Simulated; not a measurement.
# MnBa2FN6, a composed functional +U: a self-consistent calculation at fixed positions

Program: an electronic-structure code (development build), plane waves with its own PAW datasets. The cell is a known structure type with other elements put in, at an estimated volume. It was generated, and needn't be a real material.

## Input

Lengths are in Å, energies in eV and positions fractional. Keys for the starting density, mixing and convergence are left out.

```yaml
crystal:
  lattice:
    - [2.79500144, 1.6136922, 4.56271975]
    - [-2.79500144, 1.6136922, 4.56271975]
    - [0.0, -3.22739338, 4.56271975]
  atoms:
    - { symbol: Mn, position: [0.0, 0.0, 0.0] }
    - { symbol: Ba, position: [0.25004, 0.25004, 0.25004] }
    - { symbol: Ba, position: [0.74996, 0.74996, 0.74996] }
    - { symbol: F, position: [0.5, 0.5, 0.5] }
    - { symbol: "N", position: [0.7347, 0.7347, 0.2654] }
    - { symbol: "N", position: [0.2654, 0.7347, 0.7347] }
    - { symbol: "N", position: [0.7347, 0.2654, 0.7347] }
    - { symbol: "N", position: [0.7346, 0.2653, 0.2653] }
    - { symbol: "N", position: [0.2653, 0.2653, 0.7346] }
    - { symbol: "N", position: [0.2653, 0.7346, 0.2653] }
kpoints:
  mp_grid: { grid: [4, 4, 4], shift: [0.0, 0.0, 0.0] }
magnetization:
  spin_polarized: false
scf:
  occupations: { method: gaussian, width: 0.1894 }
  lower_state_search: "off"
hamiltonian:
  pseudopotentials: { kind: paw }
  xc: { exchange: rpbe, correlation: pbe }
  hubbard:
    projectors: all-electron-ortho-atomic
    sites: [{ species: Mn, l: d, u: 5.51, j: 0.92 }]
basis:
  ecutwfc: 420
```

## Result

- Free energy: -18921.4685 eV per cell, -1892.1468 eV per atom (its zero depends on the PAW datasets)
- Energy extrapolated to zero smearing: -18921.3856 eV per cell
- Valence electrons: 72
- k-points at the start of the run: 13
- Spin: not polarised

Electrons near each atom are the smooth valence density's integral over a sphere (radii in Å: Mn 1.40, Ba 1.40, F 0.96, N 1.02). The spheres may overlap, only waves up to 11 Å⁻¹ are summed, and the values aren't ionic charges.

| Atom | Electrons |
|---|---|
| Mn 1 | 14.79 |
| Ba 2 | 7.53 |
| Ba 3 | 7.53 |
| F 4 | 6.61 |
| N 5 | 4.47 |
| N 6 | 4.47 |
| N 7 | 4.47 |
| N 8 | 4.47 |
| N 9 | 4.47 |
| N 10 | 4.47 |

Eigenvalues of the Hubbard occupation matrices (for one spin):

- Mn 1 3d: 0.47 0.47 0.47 0.68 0.68

Long-wave Fourier components of the smooth valence density, as its integral over the cell times exp(-iG·r), in electrons:

| h k l | d, Å | Re | Im |
|---|---|---|---|
| 0 1 0 | 4.564 | 3.95 | 0.00 |
| 1 0 0 | 4.564 | 3.95 | 0.00 |
| 0 0 1 | 4.564 | 3.95 | 0.00 |
| 1 1 1 | 4.563 | 3.98 | 0.00 |
| 1 1 0 | 3.952 | 15.1 | 0.00 |
| 0 1 1 | 3.952 | 15.1 | 0.00 |
| 1 0 1 | 3.952 | 15.1 | 0.00 |
| 1 -1 0 | 2.795 | 14.8 | 0.00 |
| 0 1 -1 | 2.795 | 14.8 | 0.00 |
| 1 0 -1 | 2.795 | 14.8 | 0.00 |
| 1 2 1 | 2.794 | 14.7 | 0.00 |
| 2 1 1 | 2.794 | 14.7 | 0.00 |
| 1 1 2 | 2.794 | 14.7 | 0.00 |
| 1 1 -1 | 2.384 | 4.68 | 0.00 |

This state isn't known to be the ground state.
